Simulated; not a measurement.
# Sn4Au4, a composed functional: a self-consistent calculation at fixed positions

Program: an electronic-structure code (development build), plane waves with its own PAW datasets. The cell is a known structure type with other elements put in, then strained and with its atoms displaced. It was generated, and needn't be a real material.

## Input

Lengths are in Å, energies in eV and positions fractional. Keys for the starting density, mixing and convergence are left out.

```yaml
crystal:
  lattice:
    - [6.481406, 0.057886, 0.005315]
    - [0.03485, 3.910023, -0.017173]
    - [0.005754, -0.030878, 6.936171]
  atoms:
    - { symbol: Sn, position: [0.198241, 0.244586, 0.560171] }
    - { symbol: Sn, position: [0.303179, 0.756499, 0.074783] }
    - { symbol: Sn, position: [0.701185, 0.256987, 0.933427] }
    - { symbol: Sn, position: [0.796219, 0.735888, 0.406909] }
    - { symbol: Au, position: [0.99891, 0.222396, 0.189333] }
    - { symbol: Au, position: [0.497119, 0.752633, 0.671879] }
    - { symbol: Au, position: [0.506204, 0.257573, 0.302723] }
    - { symbol: Au, position: [0.995016, 0.745023, 0.83077] }
kpoints:
  mp_grid: { grid: [3, 5, 3], shift: [0.5, 0.5, 0.0] }
magnetization:
  spin_polarized: false
scf:
  occupations: { method: fermi_dirac, width: 0.1009 }
  lower_state_search: "off"
hamiltonian:
  pseudopotentials: { kind: paw }
  xc: { exchange: rpbe, correlation: pbe }
basis:
  ecutwfc: 420
```

## Result

- Free energy: -76784.8526 eV per cell, -9598.1066 eV per atom (its zero depends on the PAW datasets)
- Energy extrapolated to zero smearing: -76784.7881 eV per cell
- Valence electrons: 132
- k-points at the start of the run: 23
- Spin: not polarised

Electrons near each atom are the smooth valence density's integral over a sphere (radii in Å: Sn 1.40, Au 1.40). The spheres may overlap, only waves up to 11 Å⁻¹ are summed, and the values aren't ionic charges.

| Atom | Electrons |
|---|---|
| Sn 1 | 12.21 |
| Sn 2 | 12.27 |
| Sn 3 | 12.26 |
| Sn 4 | 12.27 |
| Au 5 | 17.98 |
| Au 6 | 17.87 |
| Au 7 | 17.97 |
| Au 8 | 17.89 |

Long-wave Fourier components of the smooth valence density, as its integral over the cell times exp(-iG·r), in electrons:

| h k l | d, Å | Re | Im |
|---|---|---|---|
| 0 0 1 | 6.936 | 1.58 | -4.84 |
| 1 0 0 | 6.481 | -0.29 | 1.23 |
| 1 0 1 | 4.739 | 14.8 | 1.39 |
| 1 0 -1 | 4.731 | 12.4 | 1.43 |
| 0 1 0 | 3.909 | 0.99 | 0.20 |
| 0 0 2 | 3.468 | -12.4 | 0.79 |
| 0 1 -1 | 3.419 | 32.0 | 1.77 |
| 0 1 1 | 3.393 | -29.7 | -1.10 |
| 1 1 0 | 3.374 | 2.47 | -2.16 |
| 1 -1 0 | 3.321 | 1.69 | -1.39 |
| 2 0 0 | 3.240 | 22.0 | 0.33 |
| 1 0 2 | 3.060 | -24.8 | 2.78 |
| 1 0 -2 | 3.055 | 26.2 | -7.62 |
| 1 1 -1 | 3.042 | 27.8 | 5.98 |

This state isn't known to be the ground state.
